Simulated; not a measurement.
# P8Cd4, r2SCAN: a self-consistent calculation at fixed positions

Program: an electronic-structure code (development build), plane waves with its own PAW datasets. The cell matches entry 2106966 of the Crystallography Open Database, at 1.018 times its volume per atom.

## Input

Lengths are in Å, energies in eV and positions fractional. Keys for the starting density, mixing and convergence are left out.

```yaml
crystal:
  lattice:
    - [9.95850732, 0.0, 0.0]
    - [0.0, 5.43996036, 0.0]
    - [0.0, 0.0, 5.20155973]
  atoms:
    - { symbol: P, position: [0.9926, 0.2697, 0.9324] }
    - { symbol: P, position: [0.0074, 0.7303, 0.4324] }
    - { symbol: P, position: [0.5074, 0.7697, 0.4324] }
    - { symbol: P, position: [0.4926, 0.2303, 0.9324] }
    - { symbol: P, position: [0.1186, 0.4458, 0.585] }
    - { symbol: P, position: [0.8814, 0.5542, 0.085] }
    - { symbol: P, position: [0.3814, 0.9458, 0.085] }
    - { symbol: P, position: [0.6186, 0.0542, 0.585] }
    - { symbol: Cd, position: [0.1529, 0.1016, 0.2606] }
    - { symbol: Cd, position: [0.8471, 0.8984, 0.7606] }
    - { symbol: Cd, position: [0.3471, 0.6016, 0.7606] }
    - { symbol: Cd, position: [0.6529, 0.3984, 0.2606] }
kpoints:
  mp_grid: { grid: [2, 4, 4], shift: [0.0, 0.0, 0.5] }
magnetization:
  spin_polarized: false
scf:
  occupations: { method: fermi_dirac, width: 0.0337 }
  lower_state_search: "off"
hamiltonian:
  pseudopotentials: { kind: paw }
  xc: r2scan
basis:
  ecutwfc: 500
```

## Result

- Free energy: -39147.5979 eV per cell, -3262.2998 eV per atom (its zero depends on the PAW datasets)
- Energy extrapolated to zero smearing: -39147.5979 eV per cell
- Valence electrons: 120
- k-points at the start of the run: 12
- Spin: not polarised

Electrons near each atom are the smooth valence density's integral over a sphere (radii in Å: P 1.39, Cd 1.40). The spheres may overlap, only waves up to 11 Å⁻¹ are summed, and the values aren't ionic charges.

| Atom | Electrons |
|---|---|
| P 1 | 4.78 |
| P 2 | 4.78 |
| P 3 | 4.78 |
| P 4 | 4.78 |
| P 5 | 4.77 |
| P 6 | 4.77 |
| P 7 | 4.77 |
| P 8 | 4.77 |
| Cd 9 | 18.84 |
| Cd 10 | 18.84 |
| Cd 11 | 18.84 |
| Cd 12 | 18.84 |

Long-wave Fourier components of the smooth valence density, as its integral over the cell times exp(-iG·r), in electrons:

| h k l | d, Å | Re | Im |
|---|---|---|---|
| 2 0 0 | 4.979 | -8.50 | 0.00 |
| 1 1 0 | 4.774 | 20.0 | 0.00 |
| 1 -1 0 | 4.774 | 20.0 | 0.00 |
| 0 1 1 | 3.760 | -30.4 | -3.98 |
| 0 1 -1 | 3.760 | 30.4 | -3.98 |
| 2 1 0 | 3.673 | -36.2 | 0.00 |
| 2 -1 0 | 3.673 | 36.2 | 0.00 |
| 2 0 1 | 3.597 | -51.7 | 12.9 |
| 2 0 -1 | 3.597 | 51.7 | 12.9 |
| 1 1 1 | 3.517 | -42.0 | -2.70 |
| 1 1 -1 | 3.517 | 42.0 | -2.70 |
| 1 -1 1 | 3.517 | -42.0 | -2.70 |
| 1 -1 -1 | 3.517 | 42.0 | -2.70 |
| 2 1 1 | 3.000 | 13.9 | -6.97 |

This state isn't known to be the ground state.
